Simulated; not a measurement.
# Ge2Ni2Dy, r2SCAN: a self-consistent calculation at fixed positions

Program: an electronic-structure code (development build), plane waves with its own PAW datasets. The cell is a known structure type with other elements put in, then strained and with its atoms displaced. It was generated, and needn't be a real material.

## Input

Lengths are in Å, energies in eV and positions fractional. Keys for the starting density, mixing and convergence are left out.

```yaml
crystal:
  lattice:
    - [0.005129, 3.918039, -0.00279]
    - [3.929071, 0.005129, -0.005898]
    - [1.974887, 1.965268, -5.199707]
  atoms:
    - { symbol: Ge, position: [0.395173, 0.294034, 0.246744] }
    - { symbol: Ge, position: [0.559918, 0.608431, 0.833151] }
    - { symbol: Ni, position: [0.699283, 0.367979, 0.47708] }
    - { symbol: Ni, position: [0.227096, 0.769995, 0.482167] }
    - { symbol: Dy, position: [0.014184, 0.002981, 0.013767] }
kpoints:
  mp_grid: { grid: [5, 5, 4], shift: [0.5, 0.5, 0.5] }
magnetization:
  spin_polarized: false
scf:
  occupations: { method: fermi_dirac }
  lower_state_search: standard
hamiltonian:
  pseudopotentials: { kind: paw }
  xc: r2scan
basis:
  ecutwfc: 500
```

## Result

- Free energy: -30910.6548 eV per cell, -6182.1310 eV per atom (its zero depends on the PAW datasets)
- Energy extrapolated to zero smearing: -30910.4829 eV per cell
- Valence electrons: 84
- k-points at the start of the run: 50
- Spin: not polarised

Electrons near each atom are the smooth valence density's integral over a sphere (radii in Å: Ge 1.40, Ni 1.38, Dy 1.40). The spheres may overlap, only waves up to 11 Å⁻¹ are summed, and the values aren't ionic charges.

| Atom | Electrons |
|---|---|
| Ge 1 | 13.94 |
| Ge 2 | 13.37 |
| Ni 3 | 17.80 |
| Ni 4 | 17.96 |
| Dy 5 | 17.93 |

Long-wave Fourier components of the smooth valence density, as its integral over the cell times exp(-iG·r), in electrons:

| h k l | d, Å | Re | Im |
|---|---|---|---|
| 0 0 1 | 5.195 | -9.35 | -7.24 |
| 0 1 1 | 3.679 | 1.93 | -5.25 |
| 0 1 0 | 3.671 | -5.11 | -0.03 |
| 1 0 1 | 3.668 | 1.80 | 0.21 |
| 1 0 0 | 3.664 | -6.82 | -4.51 |
| 1 1 1 | 2.778 | 3.76 | 3.16 |
| 1 -1 0 | 2.771 | 9.05 | -18.5 |
| 0 1 2 | 2.602 | 4.91 | -1.08 |
| 0 0 2 | 2.598 | 22.2 | 11.9 |
| 1 0 2 | 2.597 | 16.3 | -7.45 |
| 0 1 -1 | 2.594 | 27.8 | 2.67 |
| 1 0 -1 | 2.593 | 17.0 | 1.80 |
| 1 1 2 | 2.453 | 42.0 | -2.07 |
| 1 1 0 | 2.447 | 34.9 | -5.46 |

This state isn't known to be the ground state.
